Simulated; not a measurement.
# I6Cs2Si, PBE: a self-consistent calculation at fixed positions

Program: an electronic-structure code (development build), plane waves with its own PAW datasets. The cell is a known structure type with other elements put in, then strained and with its atoms displaced. It was generated, and needn't be a real material.

## Input

Lengths are in Å, energies in eV and positions fractional. Keys for the starting density, mixing and convergence are left out.

```yaml
crystal:
  lattice:
    - [0.22036, 5.70075, 5.65547]
    - [5.776323, 0.097253, 5.778576]
    - [5.689518, 5.737051, 0.184058]
  atoms:
    - { symbol: I, position: [0.760126, 0.264368, 0.216915] }
    - { symbol: I, position: [0.285546, 0.736698, 0.25422] }
    - { symbol: I, position: [0.244734, 0.768335, 0.719778] }
    - { symbol: I, position: [0.761069, 0.241965, 0.731401] }
    - { symbol: I, position: [0.236161, 0.24604, 0.773577] }
    - { symbol: I, position: [0.736447, 0.778518, 0.244889] }
    - { symbol: Cs, position: [0.256844, 0.225537, 0.251097] }
    - { symbol: Cs, position: [0.730078, 0.742455, 0.732141] }
    - { symbol: Si, position: [0.011044, 0.014466, 0.974059] }
kpoints:
  mp_grid: { grid: [3, 3, 3], shift: [0.0, 0.5, 0.0] }
magnetization:
  spin_polarized: false
scf:
  occupations: { method: fermi_dirac }
  lower_state_search: "off"
hamiltonian:
  pseudopotentials: { kind: paw }
  xc: pbe
basis:
  ecutwfc: 420
```

## Result

- Free energy: -57061.2604 eV per cell, -6340.1400 eV per atom (its zero depends on the PAW datasets)
- Energy extrapolated to zero smearing: -57061.2195 eV per cell
- Valence electrons: 124
- k-points at the start of the run: 14
- Spin: not polarised

Electrons near each atom are the smooth valence density's integral over a sphere (radii in Å: I 1.40, Cs 1.40, Si 1.40). The spheres may overlap, only waves up to 11 Å⁻¹ are summed, and the values aren't ionic charges.

| Atom | Electrons |
|---|---|
| I 1 | 15.08 |
| I 2 | 15.05 |
| I 3 | 15.07 |
| I 4 | 15.09 |
| I 5 | 15.11 |
| I 6 | 15.07 |
| Cs 7 | 6.69 |
| Cs 8 | 6.68 |
| Si 9 | 2.91 |

Long-wave Fourier components of the smooth valence density, as its integral over the cell times exp(-iG·r), in electrons:

| h k l | d, Å | Re | Im |
|---|---|---|---|
| 1 1 1 | 6.705 | -0.16 | 0.31 |
| 0 1 0 | 6.553 | 6.61 | -0.46 |
| 0 0 1 | 6.418 | 2.88 | 0.14 |
| 1 0 0 | 6.363 | 0.95 | 0.11 |
| 1 0 1 | 5.669 | 18.7 | 8.05 |
| 1 1 0 | 5.619 | 18.7 | -8.13 |
| 0 1 1 | 5.615 | 18.6 | -5.15 |
| 1 2 1 | 4.084 | -14.1 | 7.13 |
| 1 1 2 | 4.037 | -13.1 | -7.23 |
| 2 1 1 | 4.010 | -13.5 | 7.13 |
| 0 1 -1 | 3.971 | -14.6 | -7.39 |
| 1 -1 0 | 3.944 | -13.7 | 6.52 |
| 1 0 -1 | 3.868 | -13.4 | -3.42 |
| 1 2 2 | 3.466 | -2.83 | -0.62 |

This state isn't known to be the ground state.
